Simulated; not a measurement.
# CrN, PBE +U with spin-orbit coupling: a self-consistent calculation at fixed positions

Program: an electronic-structure code (development build), plane waves with its own PAW datasets. The cell is a known structure type with other elements put in, at an estimated volume. It was generated, and needn't be a real material.

## Input

Lengths are in Å, energies in eV and positions fractional. Keys for the starting density, mixing and convergence are left out.

```yaml
crystal:
  lattice:
    - [0.0, 2.07566407, 2.07566407]
    - [2.07566407, 0.0, 2.07566407]
    - [2.07566407, 2.07566407, 0.0]
  atoms:
    - { symbol: Cr, position: [0.010928425, 0.008359205, 0.005239244] }
    - { symbol: "N", position: [0.52335549, 0.487675113, 0.493093268] }
kpoints:
  mp_grid: { grid: [7, 7, 7], shift: [0.0, 0.0, 0.0] }
magnetization:
  noncollinear: true
  spin_orbit: true
scf:
  occupations: { method: fermi_dirac }
hamiltonian:
  pseudopotentials: { kind: paw_fr }
  xc: pbe
  hubbard:
    projectors: all-electron-ortho-atomic
    sites: [{ species: Cr, l: d, u: 8.09, j: 0.59 }]
basis:
  ecutwfc: 420
```

## Result

- Free energy: -3755.0474 eV per cell, -1877.5237 eV per atom (its zero depends on the PAW datasets)
- Energy extrapolated to zero smearing: -3755.0234 eV per cell
- Valence electrons: 19
- k-points at the start of the run: 172
- Spin: spinor wavefunctions, with every site's spin moment under 0.01 μB

Electrons near each atom are the smooth valence density's integral over a sphere (radii in Å: Cr 1.40, N 1.02). The spheres may overlap, only waves up to 11 Å⁻¹ are summed, and the values aren't ionic charges.

| Atom | Electrons |
|---|---|
| Cr 1 | 13.99 |
| N 2 | 5.07 |

Eigenvalues of the Hubbard occupation matrices (spin and orbital together):

- Cr 1 3d: 0.10 0.10 0.25 0.25 0.29 0.29 0.69 0.69 0.98 0.98

Long-wave Fourier components of the smooth valence density, as its integral over the cell times exp(-iG·r), in electrons:

| h k l | d, Å | Re | Im |
|---|---|---|---|
| 0 0 1 | 2.397 | 5.12 | -0.39 |
| 0 1 0 | 2.397 | 5.12 | -0.64 |
| 1 0 0 | 2.397 | 5.10 | -0.13 |
| 1 1 1 | 2.397 | 5.03 | -1.15 |
| 0 1 1 | 2.076 | 9.04 | -0.32 |
| 1 0 1 | 2.076 | 9.02 | -0.92 |
| 1 1 0 | 2.076 | 9.03 | -0.98 |
| 0 1 -1 | 1.468 | 5.32 | -0.05 |
| 1 0 -1 | 1.468 | 5.31 | -0.35 |
| 1 1 2 | 1.468 | 5.24 | -0.78 |
| 1 2 1 | 1.468 | 5.20 | -0.82 |
| 1 -1 0 | 1.468 | 5.23 | -0.29 |
| 2 1 1 | 1.468 | 5.15 | -1.11 |
| 0 1 2 | 1.252 | 2.57 | -0.44 |

A later search on this cell and these settings reached a lower state, so the state above isn't the ground state.
